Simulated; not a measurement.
# BaIr, r2SCAN: a self-consistent calculation at fixed positions

Program: an electronic-structure code (development build), plane waves with its own PAW datasets. The cell is a known structure type with other elements put in, then strained and with its atoms displaced. It was generated, and needn't be a real material.

## Input

Lengths are in Å, energies in eV and positions fractional. Keys for the starting density, mixing and convergence are left out.

```yaml
crystal:
  lattice:
    - [3.873444, -0.009541, 0.00632]
    - [-0.009541, 3.886521, 0.007839]
    - [0.00632, 0.007839, 3.918097]
  atoms:
    - { symbol: Ba, position: [0.508768, 0.515449, 0.465365] }
    - { symbol: Ir, position: [0.009529, 0.019109, 0.00333] }
kpoints:
  mp_grid: { grid: [5, 5, 5], shift: [0.0, 0.5, 0.0] }
magnetization:
  spin_polarized: false
scf:
  occupations: { method: fermi_dirac }
  lower_state_search: "off"
hamiltonian:
  pseudopotentials: { kind: paw }
  xc: r2scan
basis:
  ecutwfc: 500
```

## Result

- Free energy: -17912.2591 eV per cell, -8956.1296 eV per atom (its zero depends on the PAW datasets)
- Energy extrapolated to zero smearing: -17912.2093 eV per cell
- Valence electrons: 27
- k-points at the start of the run: 63
- Spin: not polarised

Electrons near each atom are the smooth valence density's integral over a sphere (radii in Å: Ba 1.40, Ir 1.40). The spheres may overlap, only waves up to 11 Å⁻¹ are summed, and the values aren't ionic charges.

| Atom | Electrons |
|---|---|
| Ba 1 | 7.41 |
| Ir 2 | 15.72 |

Long-wave Fourier components of the smooth valence density, as its integral over the cell times exp(-iG·r), in electrons:

| h k l | d, Å | Re | Im |
|---|---|---|---|
| 0 0 1 | 3.918 | 7.43 | -1.37 |
| 0 1 0 | 3.886 | 7.26 | -0.99 |
| 1 0 0 | 3.873 | 7.29 | -0.46 |
| 0 1 1 | 2.765 | 11.9 | -0.96 |
| 1 0 1 | 2.759 | 11.9 | -0.29 |
| 0 1 -1 | 2.754 | 11.8 | -1.78 |
| 1 -1 0 | 2.750 | 12.0 | 0.67 |
| 1 0 -1 | 2.750 | 11.8 | -1.11 |
| 1 1 0 | 2.737 | 11.7 | -2.05 |
| 1 -1 -1 | 2.252 | 5.29 | 0.86 |
| 1 -1 1 | 2.251 | 5.34 | -0.16 |
| 1 1 1 | 2.249 | 5.15 | -1.50 |
| 1 1 -1 | 2.238 | 5.29 | -0.50 |
| 0 0 2 | 1.959 | 6.14 | 0.11 |

This state isn't known to be the ground state.
